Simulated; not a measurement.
# TeY8, r2SCAN with spin-orbit coupling: a self-consistent calculation at fixed positions

Program: an electronic-structure code (development build), plane waves with its own PAW datasets. The cell is a known structure type with other elements put in, then strained and with its atoms displaced. It was generated, and needn't be a real material.

## Input

Lengths are in Å, energies in eV and positions fractional. Keys for the starting density, mixing and convergence are left out.

```yaml
crystal:
  lattice:
    - [9.370962, 0.00315, -0.156839]
    - [-4.682753, 7.905465, 0.254358]
    - [-0.064252, 0.083226, 3.781108]
  atoms:
    - { symbol: Te, position: [0.997039, 0.974789, 0.5593] }
    - { symbol: "Y", position: [0.634509, 0.031151, 0.48366] }
    - { symbol: "Y", position: [0.444633, 0.449657, 0.476591] }
    - { symbol: "Y", position: [0.977774, 0.586511, 0.464223] }
    - { symbol: "Y", position: [0.355586, 0.666038, 0.027809] }
    - { symbol: "Y", position: [0.657282, 0.305264, 0.976064] }
    - { symbol: "Y", position: [0.241991, 0.00978, 0.98586] }
    - { symbol: "Y", position: [0.743044, 0.754431, 0.011526] }
    - { symbol: "Y", position: [0.022682, 0.292812, 0.975957] }
kpoints:
  mp_grid: { grid: [3, 3, 5], shift: [0.5, 0.5, 0.0] }
magnetization:
  noncollinear: true
  spin_orbit: true
scf:
  occupations: { method: methfessel_paxton, width: 0.1759 }
hamiltonian:
  pseudopotentials: { kind: paw_fr }
  xc: r2scan
basis:
  ecutwfc: 500
```

## Result

- Free energy: -37824.6360 eV per cell, -4202.7373 eV per atom (its zero depends on the PAW datasets)
- Energy extrapolated to zero smearing: -37824.6383 eV per cell
- Valence electrons: 104
- k-points at the start of the run: 23
- Spin: spinor wavefunctions, with every site's spin moment under 0.01 μB

Electrons near each atom are the smooth valence density's integral over a sphere (radii in Å: Te 1.40, Y 1.40). The spheres may overlap, only waves up to 11 Å⁻¹ are summed, and the values aren't ionic charges.

| Atom | Electrons |
|---|---|
| Te 1 | 14.43 |
| Y 2 | 8.85 |
| Y 3 | 8.88 |
| Y 4 | 8.78 |
| Y 5 | 8.91 |
| Y 6 | 8.97 |
| Y 7 | 8.88 |
| Y 8 | 8.95 |
| Y 9 | 8.79 |

Long-wave Fourier components of the smooth valence density, as its integral over the cell times exp(-iG·r), in electrons:

| h k l | d, Å | Re | Im |
|---|---|---|---|
| 1 0 0 | 8.064 | 6.97 | 4.71 |
| 1 -1 0 | 8.051 | 9.05 | -0.09 |
| 0 1 0 | 7.901 | 5.56 | 1.46 |
| 2 -1 0 | 4.684 | 7.27 | -6.23 |
| 1 1 0 | 4.595 | 11.6 | 2.45 |
| 1 -2 0 | 4.588 | 10.2 | -12.5 |
| 2 0 0 | 4.032 | 11.1 | -3.00 |
| 2 -2 0 | 4.026 | 7.91 | -3.11 |
| 0 2 0 | 3.951 | 11.5 | 0.54 |
| 0 0 1 | 3.777 | 2.82 | 1.99 |
| 1 -1 -1 | 3.489 | -7.64 | -1.41 |
| 0 1 1 | 3.468 | -2.54 | 3.62 |
| 1 0 -1 | 3.429 | -6.75 | -8.74 |
| 1 0 1 | 3.412 | -7.09 | 0.97 |

This state isn't known to be the ground state.
